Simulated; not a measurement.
# F6PtTa2, PBE with spin-orbit coupling: a self-consistent calculation at fixed positions

Program: an electronic-structure code (development build), plane waves with its own PAW datasets. The cell is a known structure type with other elements put in, at an estimated volume. It was generated, and needn't be a real material.

## Input

Lengths are in Å, energies in eV and positions fractional. Keys for the starting density, mixing and convergence are left out.

```yaml
crystal:
  lattice:
    - [5.24579, 0.0, 0.0]
    - [-2.622895, 4.542991, 0.0]
    - [0.0, 0.0, 4.225775]
  atoms:
    - { symbol: F, position: [0.15, 0.85, 0.25] }
    - { symbol: F, position: [0.15, 0.3, 0.25] }
    - { symbol: F, position: [0.7, 0.85, 0.25] }
    - { symbol: F, position: [0.85, 0.15, 0.75] }
    - { symbol: F, position: [0.3, 0.15, 0.75] }
    - { symbol: F, position: [0.85, 0.7, 0.75] }
    - { symbol: Pt, position: [0.0, 0.0, 0.0] }
    - { symbol: Ta, position: [0.3333, 0.6667, 0.74] }
    - { symbol: Ta, position: [0.6667, 0.3333, 0.26] }
kpoints:
  mp_grid: { grid: [4, 4, 4], shift: [0.0, 0.0, 0.0] }
magnetization:
  noncollinear: true
  spin_orbit: true
scf:
  occupations: { method: gaussian, width: 0.0291 }
hamiltonian:
  pseudopotentials: { kind: paw_fr }
  xc: pbe
basis:
  ecutwfc: 420
```

## Result

- Free energy: -37293.3695 eV per cell, -4143.7077 eV per atom (its zero depends on the PAW datasets)
- Energy extrapolated to zero smearing: -37293.3663 eV per cell
- Valence electrons: 86
- k-points at the start of the run: 24
- Spin: spinor wavefunctions, with every site's spin moment under 0.01 μB

Electrons near each atom are the smooth valence density's integral over a sphere (radii in Å: F 0.96, Pt 1.40, Ta 1.40). The spheres may overlap, only waves up to 11 Å⁻¹ are summed, and the values aren't ionic charges.

| Atom | Electrons |
|---|---|
| F 1 | 6.94 |
| F 2 | 6.94 |
| F 3 | 6.94 |
| F 4 | 6.94 |
| F 5 | 6.94 |
| F 6 | 6.94 |
| Pt 7 | 20.93 |
| Ta 8 | 10.85 |
| Ta 9 | 10.85 |

Long-wave Fourier components of the smooth valence density, as its integral over the cell times exp(-iG·r), in electrons:

| h k l | d, Å | Re | Im |
|---|---|---|---|
| 0 1 0 | 4.543 | 15.4 | 0.00 |
| 1 0 0 | 4.543 | 15.4 | 0.00 |
| 1 -1 0 | 4.543 | 15.4 | 0.00 |
| 0 0 1 | 4.226 | 12.3 | 0.00 |
| 0 1 1 | 3.094 | 7.02 | 0.00 |
| 0 1 -1 | 3.094 | 15.7 | 0.00 |
| 1 0 1 | 3.094 | 15.7 | 0.00 |
| 1 0 -1 | 3.094 | 7.02 | 0.00 |
| 1 -1 1 | 3.094 | 7.02 | 0.00 |
| 1 -1 -1 | 3.094 | 15.7 | 0.00 |
| 1 1 0 | 2.623 | 11.4 | 0.00 |
| 1 -2 0 | 2.623 | 11.4 | 0.00 |
| 2 -1 0 | 2.623 | 11.4 | 0.00 |
| 0 2 0 | 2.272 | -9.24 | 0.00 |

A later search on this cell and these settings reached a state 54 meV per atom lower, so the state above isn't the ground state.
